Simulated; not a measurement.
# F8Ni4, r2SCAN: a self-consistent calculation at fixed positions

Program: an electronic-structure code (development build), plane waves with its own PAW datasets. The cell matches entry 2100984 of the Crystallography Open Database, at 1.038 times its volume per atom.

## Input

Lengths are in Å, energies in eV and positions fractional. Keys for the starting density, mixing and convergence are left out.

```yaml
crystal:
  lattice:
    - [4.70831793, 0.0, 0.0]
    - [0.0, 9.41663586, 0.0]
    - [0.0, 0.0, 3.12247439]
  atoms:
    - { symbol: F, position: [0.30369, 0.151845, 0.0] }
    - { symbol: F, position: [0.30369, 0.651845, 0.0] }
    - { symbol: F, position: [0.19631, 0.401845, 0.5] }
    - { symbol: F, position: [0.19631, 0.901845, 0.5] }
    - { symbol: F, position: [0.69631, 0.348155, 0.0] }
    - { symbol: F, position: [0.69631, 0.848155, 0.0] }
    - { symbol: F, position: [0.80369, 0.098155, 0.5] }
    - { symbol: F, position: [0.80369, 0.598155, 0.5] }
    - { symbol: Ni, position: [0.0, 0.0, 0.0], spin: 2.0 }
    - { symbol: Ni, position: [0.0, 0.5, 0.0], spin: 2.0 }
    - { symbol: Ni, position: [0.5, 0.25, 0.5], spin: -1.83 }
    - { symbol: Ni, position: [0.5, 0.75, 0.5], spin: -1.83 }
kpoints:
  mp_grid: { grid: [4, 2, 6], shift: [0.0, 0.0, 0.0] }
magnetization:
  spin_polarized: true
scf:
  occupations: { method: fermi_dirac }
  lower_state_search: "off"
hamiltonian:
  pseudopotentials: { kind: paw }
  xc: r2scan
basis:
  ecutwfc: 500
```

## Result

- Free energy: -29862.9684 eV per cell, -2488.5807 eV per atom (its zero depends on the PAW datasets)
- Valence electrons: 128
- Spin: collinear
- Total spin moment of the cell: about 0.0 μB

Electrons near each atom are the smooth valence density's integral over a sphere (radii in Å: F 0.96, Ni 1.38). The spheres may overlap, only waves up to 11 Å⁻¹ are summed, and the values aren't ionic charges. The spin moments are the program's own, from other spheres that don't overlap.

| Atom | Electrons | Spin moment, μB |
|---|---|---|
| F 1 | 6.76 | -0.03 |
| F 2 | 6.76 | -0.03 |
| F 3 | 6.76 | 0.03 |
| F 4 | 6.76 | 0.03 |
| F 5 | 6.76 | -0.03 |
| F 6 | 6.76 | -0.03 |
| F 7 | 6.76 | 0.03 |
| F 8 | 6.76 | 0.03 |
| Ni 9 | 17.44 | 1.72 |
| Ni 10 | 17.44 | 1.72 |
| Ni 11 | 17.44 | -1.72 |
| Ni 12 | 17.44 | -1.72 |

Long-wave Fourier components of the smooth valence density, as its integral over the cell times exp(-iG·r), in electrons:

| h k l | d, Å | Re | Im |
|---|---|---|---|
| 1 2 0 | 3.329 | 60.8 | 0.00 |
| 1 -2 0 | 3.329 | 60.8 | 0.00 |
| 0 2 1 | 2.602 | 36.7 | 0.00 |
| 0 2 -1 | 2.602 | 36.7 | 0.00 |
| 1 0 1 | 2.602 | 36.7 | 0.00 |
| 1 0 -1 | 2.602 | 36.7 | 0.00 |
| 0 4 0 | 2.354 | 18.1 | 0.00 |
| 2 0 0 | 2.354 | 18.1 | 0.00 |
| 1 2 1 | 2.277 | -32.3 | 0.00 |
| 1 2 -1 | 2.277 | -32.3 | 0.00 |
| 1 -2 1 | 2.277 | 32.3 | 0.00 |
| 1 -2 -1 | 2.277 | 32.3 | 0.00 |
| 1 4 0 | 2.106 | 19.9 | 0.00 |
| 1 -4 0 | 2.106 | -19.9 | 0.00 |

This state isn't known to be the ground state.
